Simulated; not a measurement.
# Ti3GdB2, r2SCAN: a self-consistent calculation at fixed positions

Program: an electronic-structure code (development build), plane waves with its own PAW datasets. The cell is a known structure type with other elements put in, at an estimated volume. It was generated, and needn't be a real material.

## Input

Lengths are in Å, energies in eV and positions fractional. Keys for the starting density, mixing and convergence are left out.

```yaml
crystal:
  lattice:
    - [2.62423667, 4.54530868, 0.0]
    - [-2.62423667, 4.54530868, 0.0]
    - [0.0, 0.0, 3.13213731]
  atoms:
    - { symbol: Ti, position: [0.5, 0.5, 0.5] }
    - { symbol: Ti, position: [0.5, 0.0, 0.5] }
    - { symbol: Ti, position: [0.0, 0.5, 0.5] }
    - { symbol: Gd, position: [0.0, 0.0, 0.0] }
    - { symbol: B, position: [0.3333, 0.3334, 0.0] }
    - { symbol: B, position: [0.6666, 0.6667, 0.0] }
kpoints:
  mp_grid: { grid: [4, 4, 6], shift: [0.0, 0.0, 0.0] }
magnetization:
  spin_polarized: false
scf:
  occupations: { method: tetrahedron }
hamiltonian:
  pseudopotentials: { kind: paw }
  xc: r2scan
basis:
  ecutwfc: 500
```

## Result

- Free energy: -17164.6204 eV per cell, -2860.7701 eV per atom (its zero depends on the PAW datasets)
- Valence electrons: 60
- k-points at the start of the run: 52 (the crystal's symmetry wasn't imposed)
- Spin: not polarised

Electrons near each atom are the smooth valence density's integral over a sphere (radii in Å: Ti 1.40, Gd 1.40, B 1.15). The spheres may overlap, only waves up to 11 Å⁻¹ are summed, and the values aren't ionic charges.

| Atom | Electrons |
|---|---|
| Ti 1 | 11.63 |
| Ti 2 | 11.63 |
| Ti 3 | 11.63 |
| Gd 4 | 16.16 |
| B 5 | 3.25 |
| B 6 | 3.25 |

Long-wave Fourier components of the smooth valence density, as its integral over the cell times exp(-iG·r), in electrons:

| h k l | d, Å | Re | Im |
|---|---|---|---|
| 0 1 0 | 4.545 | 2.11 | 0.00 |
| 1 0 0 | 4.545 | 2.11 | 0.00 |
| 1 1 0 | 4.545 | 2.11 | 0.00 |
| 0 0 1 | 3.132 | -8.68 | 0.00 |
| 1 -1 0 | 2.624 | 5.31 | 0.00 |
| 1 2 0 | 2.624 | 5.31 | 0.00 |
| 2 1 0 | 2.624 | 5.31 | 0.00 |
| 0 1 1 | 2.579 | 14.4 | 0.00 |
| 0 1 -1 | 2.579 | 14.4 | 0.00 |
| 1 0 1 | 2.579 | 14.4 | 0.00 |
| 1 0 -1 | 2.579 | 14.4 | 0.00 |
| 1 1 1 | 2.579 | 14.4 | 0.00 |
| 1 1 -1 | 2.579 | 14.4 | 0.00 |
| 0 2 0 | 2.273 | 23.8 | 0.00 |

This state isn't known to be the ground state.
